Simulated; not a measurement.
# Os2DyIn, PBE: a self-consistent calculation at fixed positions

Program: an electronic-structure code (development build), plane waves with its own PAW datasets. The cell is a known structure type with other elements put in, then strained and with its atoms displaced. It was generated, and needn't be a real material.

## Input

Lengths are in Å, energies in eV and positions fractional. Keys for the starting density, mixing and convergence are left out.

```yaml
crystal:
  lattice:
    - [0.001108, 3.219699, 3.245287]
    - [3.319399, -0.021026, 3.267421]
    - [3.300821, 3.223256, -0.002448]
  atoms:
    - { symbol: Os, position: [0.255492, 0.235433, 0.258363] }
    - { symbol: Os, position: [0.762345, 0.753708, 0.731243] }
    - { symbol: Dy, position: [0.497641, 0.488496, 0.486856] }
    - { symbol: In, position: [0.004276, 0.00533, 0.003417] }
kpoints:
  mp_grid: { grid: [5, 5, 5], shift: [0.0, 0.0, 0.5] }
magnetization:
  spin_polarized: false
scf:
  occupations: { method: fermi_dirac }
  lower_state_search: "off"
hamiltonian:
  pseudopotentials: { kind: paw }
  xc: pbe
basis:
  ecutwfc: 420
```

## Result

- Free energy: -38967.4031 eV per cell, -9741.8508 eV per atom (its zero depends on the PAW datasets)
- Energy extrapolated to zero smearing: -38967.1055 eV per cell
- Valence electrons: 65
- k-points at the start of the run: 63
- Spin: not polarised

Electrons near each atom are the smooth valence density's integral over a sphere (radii in Å: Os 1.40, Dy 1.40, In 1.40). The spheres may overlap, only waves up to 11 Å⁻¹ are summed, and the values aren't ionic charges.

| Atom | Electrons |
|---|---|
| Os 1 | 14.80 |
| Os 2 | 14.80 |
| Dy 3 | 18.36 |
| In 4 | 11.78 |

Long-wave Fourier components of the smooth valence density, as its integral over the cell times exp(-iG·r), in electrons:

| h k l | d, Å | Re | Im |
|---|---|---|---|
| 0 1 0 | 3.795 | -4.36 | -1.32 |
| 0 0 1 | 3.767 | -7.51 | -1.47 |
| 1 1 1 | 3.762 | -5.34 | -3.21 |
| 1 0 0 | 3.761 | -5.18 | -0.49 |
| 0 1 1 | 3.309 | 1.65 | 0.31 |
| 1 1 0 | 3.257 | 1.82 | 1.12 |
| 1 0 1 | 3.232 | 1.81 | 1.37 |
| 1 2 1 | 2.329 | 28.7 | 2.35 |
| 1 -1 0 | 2.318 | 28.9 | -1.72 |
| 1 0 -1 | 2.315 | 28.7 | -1.87 |
| 1 1 2 | 2.306 | 28.3 | 2.48 |
| 0 1 -1 | 2.303 | 28.6 | -0.15 |
| 2 1 1 | 2.286 | 28.2 | 0.63 |
| 0 2 1 | 1.996 | -3.88 | -2.37 |

This state isn't known to be the ground state.
